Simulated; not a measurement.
# NiTa3O12K4, PBE +U: a self-consistent calculation at fixed positions

Program: an electronic-structure code (development build), plane waves with its own PAW datasets. The cell is a crystal's, with a point defect. It was generated, and needn't be a real material.

## Input

Lengths are in Å, energies in eV and positions fractional. Keys for the starting density, mixing and convergence are left out.

```yaml
crystal:
  lattice:
    - [3.96252094, 3.96252094, 0.0]
    - [-3.96252094, 3.96252094, 0.0]
    - [0.0, 0.0, 7.92504189]
  atoms:
    - { symbol: Ni, position: [0.0, 0.0, 0.0], spin: 3.0 }
    - { symbol: Ta, position: [0.0, 0.0, 0.5] }
    - { symbol: Ta, position: [0.5, 0.5, 0.0] }
    - { symbol: Ta, position: [0.5, 0.5, 0.5] }
    - { symbol: O, position: [0.25, 0.75, 0.0] }
    - { symbol: O, position: [0.25, 0.75, 0.5] }
    - { symbol: O, position: [0.75, 0.25, 0.0] }
    - { symbol: O, position: [0.75, 0.25, 0.5] }
    - { symbol: O, position: [0.25, 0.25, 0.0] }
    - { symbol: O, position: [0.25, 0.25, 0.5] }
    - { symbol: O, position: [0.75, 0.75, 0.0] }
    - { symbol: O, position: [0.75, 0.75, 0.5] }
    - { symbol: O, position: [0.0, 0.0, 0.25] }
    - { symbol: O, position: [0.0, 0.0, 0.75] }
    - { symbol: O, position: [0.5, 0.5, 0.25] }
    - { symbol: O, position: [0.5, 0.5, 0.75] }
    - { symbol: K, position: [0.5, 0.0, 0.25] }
    - { symbol: K, position: [0.5, 0.0, 0.75] }
    - { symbol: K, position: [0.0, 0.5, 0.25] }
    - { symbol: K, position: [0.0, 0.5, 0.75] }
kpoints:
  mp_grid: { grid: [3, 3, 3], shift: [0.5, 0.5, 0.0] }
magnetization:
  spin_polarized: true
scf:
  occupations: { method: fermi_dirac, width: 0.0101 }
hamiltonian:
  pseudopotentials: { kind: paw }
  xc: pbe
  hubbard:
    projectors: all-electron-ortho-atomic
    sites: [{ species: Ni, l: d, u_eff: 3.75 }]
basis:
  ecutwfc: 420
total_charge: -2
```

## Result

- Free energy: -48590.1825 eV per cell, -2429.5091 eV per atom (its zero depends on the PAW datasets)
- Energy extrapolated to zero smearing: -48590.1819 eV per cell
- Valence electrons: 167
- k-points at the start of the run: 6
- Spin: collinear
- Total spin moment of the cell: about 1.0 μB

Electrons near each atom are the smooth valence density's integral over a sphere (radii in Å: Ni 1.38, Ta 1.40, O 0.95, K 1.40). The spheres may overlap, only waves up to 11 Å⁻¹ are summed, and the values aren't ionic charges. The spin moments are the program's own, from other spheres that don't overlap.

| Atom | Electrons | Spin moment, μB |
|---|---|---|
| Ni 1 | 18.09 | 1.20 |
| Ta 2 | 12.03 | 0.01 |
| Ta 3 | 12.05 | 0.01 |
| Ta 4 | 12.02 | 0.00 |
| O 5 | 5.71 | -0.05 |
| O 6 | 5.83 | 0.00 |
| O 7 | 5.71 | -0.05 |
| O 8 | 5.83 | 0.00 |
| O 9 | 5.71 | -0.05 |
| O 10 | 5.83 | 0.00 |
| O 11 | 5.71 | -0.05 |
| O 12 | 5.83 | 0.00 |
| O 13 | 5.71 | -0.02 |
| O 14 | 5.71 | -0.02 |
| O 15 | 5.83 | 0.00 |
| O 16 | 5.83 | 0.00 |
| K 17 | 7.98 | 0.00 |
| K 18 | 7.98 | 0.00 |
| K 19 | 7.98 | 0.00 |
| K 20 | 7.98 | 0.00 |

Eigenvalues of the Hubbard occupation matrices (spin up; spin down):

- Ni 1 3d: 0.85 0.88 0.99 0.99 1.00; 0.25 0.27 0.99 0.99 0.99

Long-wave Fourier components of the smooth valence density, as its integral over the cell times exp(-iG·r), in electrons:

| h k l | d, Å | Re | Im |
|---|---|---|---|
| 0 0 1 | 7.925 | 5.86 | 0.00 |
| 0 1 0 | 5.604 | 6.11 | 0.00 |
| 1 0 0 | 5.604 | 6.11 | 0.00 |
| 0 1 1 | 4.575 | 6.33 | 0.00 |
| 0 1 -1 | 4.575 | 6.33 | 0.00 |
| 1 0 1 | 4.575 | 6.33 | 0.00 |
| 1 0 -1 | 4.575 | 6.33 | 0.00 |
| 0 0 2 | 3.962 | 35.5 | 0.00 |
| 1 1 0 | 3.962 | 35.5 | 0.00 |
| 1 -1 0 | 3.962 | 35.5 | 0.00 |
| 1 1 1 | 3.544 | 6.69 | 0.00 |
| 1 1 -1 | 3.544 | 6.69 | 0.00 |
| 1 -1 1 | 3.544 | 6.69 | 0.00 |
| 1 -1 -1 | 3.544 | 6.69 | 0.00 |

This state isn't known to be the ground state.
